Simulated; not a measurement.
# Cd6Lu2, r2SCANh: a self-consistent calculation at fixed positions

Program: an electronic-structure code (development build), plane waves with its own PAW datasets. The cell matches entry 1524111 of the Crystallography Open Database, at 0.982 times its volume per atom.

## Input

Lengths are in Å, energies in eV and positions fractional. Keys for the starting density, mixing and convergence are left out.

```yaml
crystal:
  lattice:
    - [3.548579, 5.226947, 0.0]
    - [3.548579, -5.226947, 0.0]
    - [0.0, 0.0, -4.742373]
  atoms:
    - { symbol: Cd, position: [0.3079, 0.1179, 0.75] }
    - { symbol: Cd, position: [0.6921, 0.8821, 0.25] }
    - { symbol: Cd, position: [0.1179, 0.3079, 0.25] }
    - { symbol: Cd, position: [0.8821, 0.6921, 0.75] }
    - { symbol: Lu, position: [0.3679, 0.6321, 0.75] }
    - { symbol: Lu, position: [0.6321, 0.3679, 0.25] }
    - { symbol: Cd, position: [0.8249, 0.1751, 0.75] }
    - { symbol: Cd, position: [0.1751, 0.8249, 0.25] }
kpoints:
  mp_grid: { grid: [2, 2, 3], shift: [0, 0, 0] }
magnetization:
  spin_polarized: false
scf:
  occupations: { method: fermi_dirac, width: 0.0268 }
hamiltonian:
  pseudopotentials: { kind: paw }
  xc: r2scanh
basis:
  ecutwfc: 500
```

## Result

The hybrid ran on the mesh above. Its free energy and density were then corrected to a 3×3×4 mesh, by adding the change that an r2SCAN run showed between the two meshes.

- Free energy: -79094.0090 eV per cell, -9886.7511 eV per atom (its zero depends on the PAW datasets)
- Valence electrons: 170
- k-points at the start of the run: 6
- Spin: not polarised

Electrons near each atom are the smooth valence density's integral over a sphere (radii in Å: Cd 1.40, Lu 1.40). The spheres may overlap, only waves up to 11 Å⁻¹ are summed, and the values aren't ionic charges.

| Atom | Electrons |
|---|---|
| Cd 1 | 18.86 |
| Cd 2 | 18.86 |
| Cd 3 | 18.86 |
| Cd 4 | 18.86 |
| Lu 5 | 22.78 |
| Lu 6 | 22.78 |
| Cd 7 | 18.83 |
| Cd 8 | 18.83 |

Long-wave Fourier components of the smooth valence density, as its integral over the cell times exp(-iG·r), in electrons:

| h k l | d, Å | Re | Im |
|---|---|---|---|
| 0 1 0 | 5.872 | -0.22 | 0.00 |
| 1 0 0 | 5.872 | -0.22 | 0.00 |
| 1 -1 0 | 5.227 | 1.25 | 0.00 |
| 0 1 1 | 3.689 | -8.88 | 0.00 |
| 0 1 -1 | 3.689 | 8.88 | 0.00 |
| 1 0 1 | 3.689 | 8.88 | 0.00 |
| 1 0 -1 | 3.689 | -8.88 | 0.00 |
| 1 1 0 | 3.549 | 13.9 | 0.00 |
| 1 -1 1 | 3.512 | -5.79 | 0.00 |
| 1 -1 -1 | 3.512 | 5.79 | 0.00 |
| 1 -2 0 | 3.128 | -2.43 | 0.00 |
| 2 -1 0 | 3.128 | -2.43 | 0.00 |
| 0 2 0 | 2.936 | -36.2 | 0.00 |
| 2 0 0 | 2.936 | -36.2 | 0.00 |

This state isn't known to be the ground state.
